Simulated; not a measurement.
# Mg2I2O5, r2SCAN: a self-consistent calculation at fixed positions

Program: an electronic-structure code (development build), plane waves with its own PAW datasets. The cell is a crystal's, with a point defect. It was generated, and needn't be a real material.

## Input

Lengths are in Å, energies in eV and positions fractional. Keys for the starting density, mixing and convergence are left out.

```yaml
crystal:
  lattice:
    - [2.605019, -5.207143, 0.031229]
    - [2.459269, -1.954749, -4.78581]
    - [6.270463, 0.046026, 0.223397]
  atoms:
    - { symbol: Mg, position: [0.654067, 0.624319, 0.088711] }
    - { symbol: Mg, position: [0.341106, 0.374438, 0.920001] }
    - { symbol: I, position: [0.855333, 0.847708, 0.437591] }
    - { symbol: I, position: [0.155368, 0.121662, 0.576399] }
    - { symbol: O, position: [0.059463, 0.77236, 0.743461] }
    - { symbol: O, position: [0.436459, 0.043698, 0.756259] }
    - { symbol: O, position: [0.732285, 0.465795, 0.772111] }
    - { symbol: O, position: [0.548785, 0.93859, 0.266139] }
    - { symbol: O, position: [0.283677, 0.522156, 0.240029] }
kpoints:
  mp_grid: { grid: [4, 4, 4], shift: [0.0, 0.5, 0.5] }
magnetization:
  spin_polarized: false
scf:
  occupations: { method: gaussian, width: 0.0112 }
  lower_state_search: "off"
hamiltonian:
  pseudopotentials: { kind: paw }
  xc: r2scan
basis:
  ecutwfc: 500
```

## Result

- Free energy: -21743.2075 eV per cell, -2415.9119 eV per atom (its zero depends on the PAW datasets)
- Energy extrapolated to zero smearing: -21743.2075 eV per cell
- Valence electrons: 84
- k-points at the start of the run: 32
- Spin: not polarised

Electrons near each atom are the smooth valence density's integral over a sphere (radii in Å: Mg 1.40, I 1.40, O 0.95). The spheres may overlap, only waves up to 11 Å⁻¹ are summed, and the values aren't ionic charges.

| Atom | Electrons |
|---|---|
| Mg 1 | 8.73 |
| Mg 2 | 8.76 |
| I 3 | 14.82 |
| I 4 | 14.85 |
| O 5 | 5.58 |
| O 6 | 5.54 |
| O 7 | 5.52 |
| O 8 | 5.55 |
| O 9 | 5.51 |

Long-wave Fourier components of the smooth valence density, as its integral over the cell times exp(-iG·r), in electrons:

| h k l | d, Å | Re | Im |
|---|---|---|---|
| 0 0 1 | 5.481 | -9.98 | 6.26 |
| 0 1 0 | 4.847 | 5.85 | 7.21 |
| 1 0 0 | 4.821 | -0.47 | -2.92 |
| 1 1 1 | 4.699 | 11.9 | 2.26 |
| 1 1 0 | 4.362 | -13.1 | 3.21 |
| 1 0 1 | 4.340 | -10.9 | 6.08 |
| 0 1 1 | 4.133 | -11.9 | 0.07 |
| 0 1 -1 | 3.276 | -34.4 | -4.37 |
| 1 0 -1 | 3.170 | -26.9 | -5.45 |
| 1 1 2 | 3.092 | -25.5 | -3.39 |
| 2 1 1 | 2.910 | 23.5 | 3.24 |
| 1 -1 0 | 2.903 | 25.0 | -6.39 |
| 1 2 1 | 2.856 | 19.6 | -1.67 |
| 1 1 -1 | 2.813 | -3.27 | -2.48 |

This state isn't known to be the ground state.
